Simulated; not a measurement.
# BMg2, HSE06: a self-consistent calculation at fixed positions

Program: an electronic-structure code (development build), plane waves with its own PAW datasets. The cell is a known structure type with other elements put in, then strained and with its atoms displaced. It was generated, and needn't be a real material.

## Input

Lengths are in Å, energies in eV and positions fractional. Keys for the starting density, mixing and convergence are left out.

```yaml
crystal:
  lattice:
    - [0.003069, 2.97543, 2.933608]
    - [2.943362, 0.011718, 2.92496]
    - [2.941447, 2.964867, 0.013632]
  atoms:
    - { symbol: B, position: [0.0118, 0.975119, 0.979669] }
    - { symbol: Mg, position: [0.258241, 0.295554, 0.254446] }
    - { symbol: Mg, position: [0.750685, 0.796927, 0.723479] }
kpoints:
  mp_grid: { grid: [3, 3, 3], shift: [0, 0, 0] }
magnetization:
  spin_polarized: false
scf:
  occupations: { method: cold, width: 0.0991 }
hamiltonian:
  pseudopotentials: { kind: paw }
  xc: hse06
basis:
  ecutwfc: 420
```

## Result

The hybrid ran on the mesh above. Its free energy and density were then corrected to a 5×5×5 mesh, by adding the change that a PBE run showed between the two meshes.

- Free energy: -4002.7831 eV per cell, -1334.2610 eV per atom (its zero depends on the PAW datasets)
- Valence electrons: 23
- k-points at the start of the run: 14
- Spin: not polarised

Electrons near each atom are the smooth valence density's integral over a sphere (radii in Å: B 1.15, Mg 1.40). The spheres may overlap, only waves up to 11 Å⁻¹ are summed, and the values aren't ionic charges.

| Atom | Electrons |
|---|---|
| B 1 | 2.51 |
| Mg 2 | 9.08 |
| Mg 3 | 9.05 |

Long-wave Fourier components of the smooth valence density, as its integral over the cell times exp(-iG·r), in electrons:

| h k l | d, Å | Re | Im |
|---|---|---|---|
| 1 1 1 | 3.409 | 3.39 | -0.03 |
| 1 0 0 | 3.404 | 1.35 | -0.12 |
| 0 1 0 | 3.390 | 1.73 | 0.28 |
| 0 0 1 | 3.388 | 0.23 | 0.12 |
| 1 0 1 | 2.964 | -12.6 | -0.51 |
| 0 1 1 | 2.941 | -12.3 | 3.48 |
| 1 1 0 | 2.922 | -12.0 | 4.51 |
| 2 1 1 | 2.089 | 11.7 | -3.15 |
| 1 1 2 | 2.088 | 11.8 | -1.92 |
| 1 -1 0 | 2.087 | 11.8 | 2.96 |
| 1 2 1 | 2.075 | 10.5 | -5.84 |
| 0 1 -1 | 2.073 | 11.3 | -4.10 |
| 1 0 -1 | 2.071 | 12.1 | -1.23 |
| 2 1 2 | 1.788 | -2.34 | 0.56 |

This state isn't known to be the ground state.
